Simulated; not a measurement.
# CaF, PBE: a self-consistent calculation at fixed positions

Program: an electronic-structure code (development build), plane waves with its own PAW datasets. The cell is a known structure type with other elements put in, then strained and with its atoms displaced. It was generated, and needn't be a real material.

## Input

Lengths are in Å, energies in eV and positions fractional. Keys for the starting density, mixing and convergence are left out.

```yaml
crystal:
  lattice:
    - [0.007025, 2.528072, 2.532054]
    - [2.523705, 0.010034, 2.529044]
    - [2.561036, 2.562393, -0.027297]
  atoms:
    - { symbol: Ca, position: [0.931322, 0.03219, 0.976742] }
    - { symbol: F, position: [0.471653, 0.588375, 0.421928] }
kpoints:
  mp_grid: { grid: [6, 6, 6], shift: [0.0, 0.5, 0.5] }
magnetization:
  spin_polarized: false
scf:
  occupations: { method: fermi_dirac, width: 0.0158 }
  lower_state_search: "off"
hamiltonian:
  pseudopotentials: { kind: paw }
  xc: pbe
basis:
  ecutwfc: 420
```

## Result

- Free energy: -2626.8956 eV per cell, -1313.4478 eV per atom (its zero depends on the PAW datasets)
- Energy extrapolated to zero smearing: -2626.8944 eV per cell
- Valence electrons: 17
- k-points at the start of the run: 108
- Spin: not polarised

Electrons near each atom are the smooth valence density's integral over a sphere (radii in Å: Ca 1.40, F 0.96). The spheres may overlap, only waves up to 11 Å⁻¹ are summed, and the values aren't ionic charges.

| Atom | Electrons |
|---|---|
| Ca 1 | 8.57 |
| F 2 | 6.69 |

Long-wave Fourier components of the smooth valence density, as its integral over the cell times exp(-iG·r), in electrons:

| h k l | d, Å | Re | Im |
|---|---|---|---|
| 0 0 1 | 2.972 | 0.76 | -1.75 |
| 1 1 1 | 2.930 | -0.21 | 1.43 |
| 1 0 0 | 2.919 | -0.30 | 1.36 |
| 0 1 0 | 2.915 | 0.82 | 1.74 |
| 1 1 0 | 2.544 | 9.31 | -0.73 |
| 1 0 1 | 2.540 | 7.91 | 5.69 |
| 0 1 1 | 2.538 | 9.75 | -0.59 |
| 1 1 2 | 1.811 | 5.56 | 3.53 |
| 1 0 -1 | 1.808 | 6.27 | -0.23 |
| 0 1 -1 | 1.806 | 4.61 | -4.08 |
| 2 1 1 | 1.789 | 5.39 | 3.15 |
| 1 2 1 | 1.786 | 6.05 | -0.97 |
| 1 -1 0 | 1.780 | 4.94 | 4.06 |
| 1 1 -1 | 1.545 | 0.36 | 2.28 |

This state isn't known to be the ground state.
